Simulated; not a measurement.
# O8Lu2V2, a composed functional +U: a self-consistent calculation at fixed positions

Program: an electronic-structure code (development build), plane waves with its own PAW datasets. The cell matches entry 1527817 of the Crystallography Open Database, at 0.974 times its volume per atom.

## Input

Lengths are in Å, energies in eV and positions fractional. Keys for the starting density, mixing and convergence are left out.

```yaml
crystal:
  lattice:
    - [-3.47486197, 3.47486197, 3.06838738]
    - [3.47486197, -3.47486197, 3.06838738]
    - [3.47486197, 3.47486197, -3.06838738]
  atoms:
    - { symbol: O, position: [0.54, 0.35, 0.19] }
    - { symbol: O, position: [0.1, 0.41, 0.31] }
    - { symbol: O, position: [0.16, 0.35, 0.81] }
    - { symbol: O, position: [0.1, 0.79, 0.69] }
    - { symbol: O, position: [0.21, 0.9, 0.31] }
    - { symbol: O, position: [0.65, 0.46, 0.81] }
    - { symbol: O, position: [0.59, 0.9, 0.69] }
    - { symbol: O, position: [0.65, 0.84, 0.19] }
    - { symbol: Lu, position: [0.0, 0.0, 0.0] }
    - { symbol: Lu, position: [0.75, 0.25, 0.5] }
    - { symbol: V, position: [0.5, 0.5, 0.0], spin: 2.0 }
    - { symbol: V, position: [0.25, 0.75, 0.5], spin: 2.0 }
kpoints:
  mp_grid: { grid: [4, 4, 4], shift: [0.5, 0.5, 0.5] }
magnetization:
  spin_polarized: true
scf:
  occupations: { method: fermi_dirac, width: 0.0536 }
  lower_state_search: "off"
hamiltonian:
  pseudopotentials: { kind: paw }
  xc:
    exchange: { pbe: { weight: 1.0, kappa: 0.464, mu: 0.1873 } }
    correlation: { pbe: 1.0 }
  hubbard:
    projectors: all-electron-ortho-atomic
    sites: [{ species: V, l: d, u_eff: 3.23 }]
basis:
  ecutwfc: 420
```

## Result

- Free energy: -39659.9928 eV per cell, -3304.9994 eV per atom (its zero depends on the PAW datasets)
- Energy extrapolated to zero smearing: -39659.9928 eV per cell
- Valence electrons: 124
- k-points at the start of the run: 11
- Spin: collinear, with every site's spin moment under 0.01 μB

Electrons near each atom are the smooth valence density's integral over a sphere (radii in Å: O 0.95, Lu 1.40, V 1.40). The spheres may overlap, only waves up to 11 Å⁻¹ are summed, and the values aren't ionic charges.

| Atom | Electrons |
|---|---|
| O 1 | 5.85 |
| O 2 | 5.85 |
| O 3 | 5.85 |
| O 4 | 5.85 |
| O 5 | 5.85 |
| O 6 | 5.85 |
| O 7 | 5.85 |
| O 8 | 5.85 |
| Lu 9 | 22.93 |
| Lu 10 | 22.93 |
| V 11 | 16.51 |
| V 12 | 16.51 |

Long-wave Fourier components of the smooth valence density, as its integral over the cell times exp(-iG·r), in electrons:

| h k l | d, Å | Re | Im |
|---|---|---|---|
| 0 1 0 | 4.600 | 7.21 | -7.21 |
| 0 1 -1 | 4.600 | 7.21 | 7.21 |
| 1 0 0 | 4.600 | 7.21 | 7.21 |
| 1 0 -1 | 4.600 | 7.21 | -7.21 |
| 1 -1 1 | 3.475 | 60.1 | 0.00 |
| 1 -1 -1 | 3.475 | 60.1 | 0.00 |
| 0 1 1 | 2.773 | 2.91 | 2.91 |
| 0 1 -2 | 2.773 | 2.91 | -2.91 |
| 1 0 1 | 2.773 | 2.91 | -2.91 |
| 1 0 -2 | 2.773 | 2.91 | 2.91 |
| 1 -2 0 | 2.773 | 2.91 | -2.91 |
| 1 -2 1 | 2.773 | 2.91 | 2.91 |
| 2 -1 0 | 2.773 | 2.91 | -2.91 |
| 2 -1 -1 | 2.773 | 2.91 | 2.91 |

This state isn't known to be the ground state.
